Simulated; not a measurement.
# Y2Pd4Sn2, a composed functional: a self-consistent calculation at fixed positions

Program: an electronic-structure code (development build), plane waves with its own PAW datasets. The cell is strained, with displaced atoms. It was generated, and needn't be a real material.

## Input

Lengths are in Å, energies in eV and positions fractional. Keys for the starting density, mixing and convergence are left out.

```yaml
crystal:
  lattice:
    - [-6.818013, 3.529573, 3.483025]
    - [3.340405, -0.035515, 3.381337]
    - [3.312313, 3.343611, -0.007424]
  atoms:
    - { symbol: "Y", position: [0.252009, 0.74175, 0.74289] }
    - { symbol: "Y", position: [0.770523, 0.219217, 0.288769] }
    - { symbol: Pd, position: [0.145092, 0.406447, 0.3494] }
    - { symbol: Pd, position: [0.649955, 0.849219, 0.910185] }
    - { symbol: Pd, position: [0.399483, 0.137934, 0.108124] }
    - { symbol: Pd, position: [0.889132, 0.669694, 0.582028] }
    - { symbol: Sn, position: [0.010564, 0.011663, 0.997533] }
    - { symbol: Sn, position: [0.506784, 0.505416, 0.512981] }
kpoints:
  mp_grid: { grid: [3, 5, 5], shift: [0.5, 0.5, 0.5] }
magnetization:
  spin_polarized: false
scf:
  occupations: { method: fermi_dirac }
  lower_state_search: "off"
hamiltonian:
  pseudopotentials: { kind: paw }
  xc: { exchange: r2scan, correlation: pbe }
basis:
  ecutwfc: 500
```

## Result

- Free energy: -47742.8791 eV per cell, -5967.8599 eV per atom (its zero depends on the PAW datasets)
- Energy extrapolated to zero smearing: -47742.8140 eV per cell
- Valence electrons: 122
- k-points at the start of the run: 38
- Spin: not polarised

Electrons near each atom are the smooth valence density's integral over a sphere (radii in Å: Y 1.40, Pd 1.40, Sn 1.40). The spheres may overlap, only waves up to 11 Å⁻¹ are summed, and the values aren't ionic charges.

| Atom | Electrons |
|---|---|
| Y 1 | 8.92 |
| Y 2 | 8.96 |
| Pd 3 | 17.38 |
| Pd 4 | 17.33 |
| Pd 5 | 17.34 |
| Pd 6 | 17.41 |
| Sn 7 | 12.32 |
| Sn 8 | 12.28 |

Long-wave Fourier components of the smooth valence density, as the integral over the cell of the density times exp(-iG·r), in electrons:

| h k l | d, Å | Re | Im |
|---|---|---|---|
| 1 0 0 | 7.991 | 0.84 | 0.79 |
| 0 1 0 | 4.086 | -0.21 | 4.97 |
| 0 0 1 | 4.053 | 0.41 | -4.65 |
| 1 -1 -1 | 4.019 | -0.80 | -1.81 |
| 2 0 0 | 3.995 | 5.27 | -0.02 |
| 1 -1 0 | 3.922 | 11.7 | 2.15 |
| 1 0 -1 | 3.879 | 0.87 | -0.09 |
| 0 1 1 | 3.867 | 7.75 | -2.04 |
| 1 1 0 | 3.408 | -19.5 | 10.4 |
| 1 0 1 | 3.397 | -20.6 | -1.00 |
| 2 -1 -1 | 3.366 | -19.8 | 9.90 |
| 2 -1 0 | 3.140 | -1.50 | 7.55 |
| 1 1 1 | 3.113 | -1.47 | 1.09 |
| 2 0 -1 | 3.110 | 1.77 | -4.73 |

This state isn't known to be the ground state.
